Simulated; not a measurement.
# NaBiIn2F6, HSE06: a self-consistent calculation at fixed positions

Program: an electronic-structure code (development build), plane waves with its own PAW datasets. The cell is a known structure type with other elements put in, then strained and with its atoms displaced. It was generated, and needn't be a real material.

## Input

Lengths are in Å, energies in eV and positions fractional. Keys for the starting density, mixing and convergence are left out.

```yaml
crystal:
  lattice:
    - [0.005613, 4.50449, 4.465347]
    - [4.599738, 0.005034, 4.465925]
    - [4.546041, 4.451371, 0.058731]
  atoms:
    - { symbol: Na, position: [0.985397, 0.026655, 0.984117] }
    - { symbol: Bi, position: [0.493647, 0.517791, 0.496462] }
    - { symbol: In, position: [0.253807, 0.254481, 0.237225] }
    - { symbol: In, position: [0.741075, 0.739592, 0.75872] }
    - { symbol: F, position: [0.749048, 0.24729, 0.244882] }
    - { symbol: F, position: [0.264444, 0.74734, 0.232308] }
    - { symbol: F, position: [0.26319, 0.736977, 0.731889] }
    - { symbol: F, position: [0.776369, 0.227526, 0.761506] }
    - { symbol: F, position: [0.25423, 0.230274, 0.747949] }
    - { symbol: F, position: [0.739345, 0.784594, 0.2316] }
kpoints:
  mp_grid: { grid: [2, 2, 2], shift: [0, 0, 0] }
magnetization:
  spin_polarized: false
scf:
  occupations: { method: fermi_dirac }
hamiltonian:
  pseudopotentials: { kind: paw }
  xc: hse06
basis:
  ecutwfc: 420
```

## Result

The hybrid ran on the mesh above. Its free energy and density were then corrected to a 4×4×4 mesh, by adding the change that a PBE run showed between the two meshes.

- Free energy: -29942.5435 eV per cell, -2994.2544 eV per atom (its zero depends on the PAW datasets)
- Valence electrons: 92
- k-points at the start of the run: 8
- Spin: not polarised

Electrons near each atom are the smooth valence density's integral over a sphere (radii in Å: Na 1.40, Bi 1.40, In 1.40, F 0.96). The spheres may overlap, only waves up to 11 Å⁻¹ are summed, and the values aren't ionic charges.

| Atom | Electrons |
|---|---|
| Na 1 | 8.79 |
| Bi 2 | 12.60 |
| In 3 | 11.15 |
| In 4 | 11.15 |
| F 5 | 6.71 |
| F 6 | 6.72 |
| F 7 | 6.75 |
| F 8 | 6.72 |
| F 9 | 6.71 |
| F 10 | 6.72 |

Long-wave Fourier components of the smooth valence density, as its integral over the cell times exp(-iG·r), in electrons:

| h k l | d, Å | Re | Im |
|---|---|---|---|
| 1 1 1 | 5.215 | -1.65 | 0.71 |
| 1 0 0 | 5.206 | -5.06 | 0.33 |
| 0 1 0 | 5.205 | -1.89 | -0.28 |
| 0 0 1 | 5.124 | -0.77 | 0.57 |
| 0 1 1 | 4.570 | 11.6 | -2.15 |
| 1 0 1 | 4.475 | 11.5 | 4.43 |
| 1 1 0 | 4.436 | 11.7 | -2.14 |
| 1 -1 0 | 3.215 | 19.4 | 7.07 |
| 1 2 1 | 3.204 | 19.8 | -2.11 |
| 1 1 2 | 3.180 | 19.6 | 1.09 |
| 2 1 1 | 3.171 | 19.5 | 3.35 |
| 1 0 -1 | 3.162 | 19.3 | 0.19 |
| 0 1 -1 | 3.130 | 19.3 | -2.50 |
| 0 2 1 | 2.758 | 4.09 | 0.07 |

This state isn't known to be the ground state.
